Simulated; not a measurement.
# PbF3Cs, a composed functional: a self-consistent calculation at fixed positions

Program: an electronic-structure code (development build), plane waves with its own PAW datasets. The cell is strained, with displaced atoms. It was generated, and needn't be a real material.

## Input

Lengths are in Å, energies in eV and positions fractional. Keys for the starting density, mixing and convergence are left out.

```yaml
crystal:
  lattice:
    - [4.909335, -0.013523, -0.047081]
    - [-0.013523, 4.906873, -0.001448]
    - [-0.047081, -0.001448, 4.75695]
  atoms:
    - { symbol: Pb, position: [0.049142, 0.05352, 0.061727] }
    - { symbol: F, position: [0.482674, 0.969496, 0.936231] }
    - { symbol: F, position: [0.991692, 0.517487, 0.018887] }
    - { symbol: F, position: [0.00927, 0.989894, 0.469247] }
    - { symbol: Cs, position: [0.447332, 0.453256, 0.495629] }
kpoints:
  mp_grid: { grid: [4, 4, 4], shift: [0.5, 0.5, 0.5] }
magnetization:
  spin_polarized: false
scf:
  occupations: { method: fermi_dirac, width: 0.0178 }
  lower_state_search: "off"
hamiltonian:
  pseudopotentials: { kind: paw }
  xc:
    exchange: { pbe: { weight: 1.0, kappa: 1.19, mu: 0.1551 } }
    correlation: pbe
basis:
  ecutwfc: 420
```

## Result

- Free energy: -19822.7707 eV per cell, -3964.5541 eV per atom (its zero depends on the PAW datasets)
- Energy extrapolated to zero smearing: -19822.7707 eV per cell
- Valence electrons: 44
- k-points at the start of the run: 32
- Spin: not polarised

Electrons near each atom are the smooth valence density's integral over a sphere (radii in Å: Pb 1.40, F 0.96, Cs 1.40). The spheres may overlap, only waves up to 11 Å⁻¹ are summed, and the values aren't ionic charges.

| Atom | Electrons |
|---|---|
| Pb 1 | 12.09 |
| F 2 | 6.66 |
| F 3 | 6.67 |
| F 4 | 6.74 |
| Cs 5 | 6.69 |

Long-wave Fourier components of the smooth valence density, as the integral over the cell of the density times exp(-iG·r), in electrons:

| h k l | d, Å | Re | Im |
|---|---|---|---|
| 1 0 0 | 4.909 | 11.3 | -5.79 |
| 0 1 0 | 4.907 | 11.0 | -2.75 |
| 0 0 1 | 4.756 | 10.2 | -3.47 |
| 1 -1 0 | 3.480 | 6.52 | -0.78 |
| 1 1 0 | 3.461 | 4.24 | -4.23 |
| 1 0 -1 | 3.450 | 6.55 | 5.97 |
| 0 1 -1 | 3.416 | 6.08 | 0.82 |
| 0 1 1 | 3.414 | 3.38 | -1.16 |
| 1 0 1 | 3.383 | 4.87 | -8.02 |
| 1 -1 -1 | 2.826 | -11.2 | 5.48 |
| 1 1 -1 | 2.817 | -11.3 | -2.10 |
| 1 -1 1 | 2.791 | -11.7 | -4.81 |
| 1 1 1 | 2.780 | -12.8 | -11.0 |
| 2 0 0 | 2.454 | 20.6 | -1.40 |

This state isn't known to be the ground state.
